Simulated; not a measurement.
# Ga2S2, PBE: a self-consistent calculation at fixed positions

Program: an electronic-structure code (development build), plane waves with its own PAW datasets. The cell is a known structure type with other elements put in, then strained and with its atoms displaced. It was generated, and needn't be a real material.

## Input

Lengths are in Å, energies in eV and positions fractional. Keys for the starting density, mixing and convergence are left out.

```yaml
crystal:
  lattice:
    - [0.005901, 3.42235, 3.423641]
    - [3.423644, 0.006002, 3.423541]
    - [3.425018, 3.423625, 0.004627]
  atoms:
    - { symbol: Ga, position: [0.024985, 0.983444, 0.015946] }
    - { symbol: Ga, position: [0.257459, 0.248711, 0.239245] }
    - { symbol: S, position: [0.511091, 0.489796, 0.509791] }
    - { symbol: S, position: [0.764003, 0.76558, 0.727162] }
kpoints:
  mp_grid: { grid: [5, 5, 5], shift: [0.5, 0.5, 0.5] }
magnetization:
  spin_polarized: false
scf:
  occupations: { method: fermi_dirac }
  lower_state_search: "off"
hamiltonian:
  pseudopotentials: { kind: paw }
  xc: pbe
basis:
  ecutwfc: 420
```

## Result

- Free energy: -9368.8884 eV per cell, -2342.2221 eV per atom (its zero depends on the PAW datasets)
- Energy extrapolated to zero smearing: -9368.8434 eV per cell
- Valence electrons: 38
- k-points at the start of the run: 63
- Spin: not polarised

Electrons near each atom are the smooth valence density's integral over a sphere (radii in Å: Ga 1.40, S 1.32). The spheres may overlap, only waves up to 11 Å⁻¹ are summed, and the values aren't ionic charges.

| Atom | Electrons |
|---|---|
| Ga 1 | 11.62 |
| Ga 2 | 11.61 |
| S 3 | 4.99 |
| S 4 | 5.00 |

Long-wave Fourier components of the smooth valence density, as its integral over the cell times exp(-iG·r), in electrons:

| h k l | d, Å | Re | Im |
|---|---|---|---|
| 1 1 1 | 3.957 | 5.94 | 5.19 |
| 0 0 1 | 3.949 | 6.62 | -7.31 |
| 1 0 0 | 3.947 | 6.24 | -7.84 |
| 0 1 0 | 3.947 | 6.89 | -5.69 |
| 0 1 1 | 3.421 | 0.03 | -0.82 |
| 1 1 0 | 3.421 | 0.05 | 0.42 |
| 1 0 1 | 3.420 | -0.34 | -3.23 |
| 1 1 2 | 2.421 | 18.7 | -1.26 |
| 1 2 1 | 2.421 | 19.0 | -0.33 |
| 2 1 1 | 2.420 | 18.6 | -2.99 |
| 1 0 -1 | 2.418 | 18.9 | -1.73 |
| 0 1 -1 | 2.417 | 18.8 | 0.95 |
| 1 -1 0 | 2.416 | 18.8 | -2.68 |
| 1 2 2 | 2.065 | 6.89 | -7.19 |

This state isn't known to be the ground state.
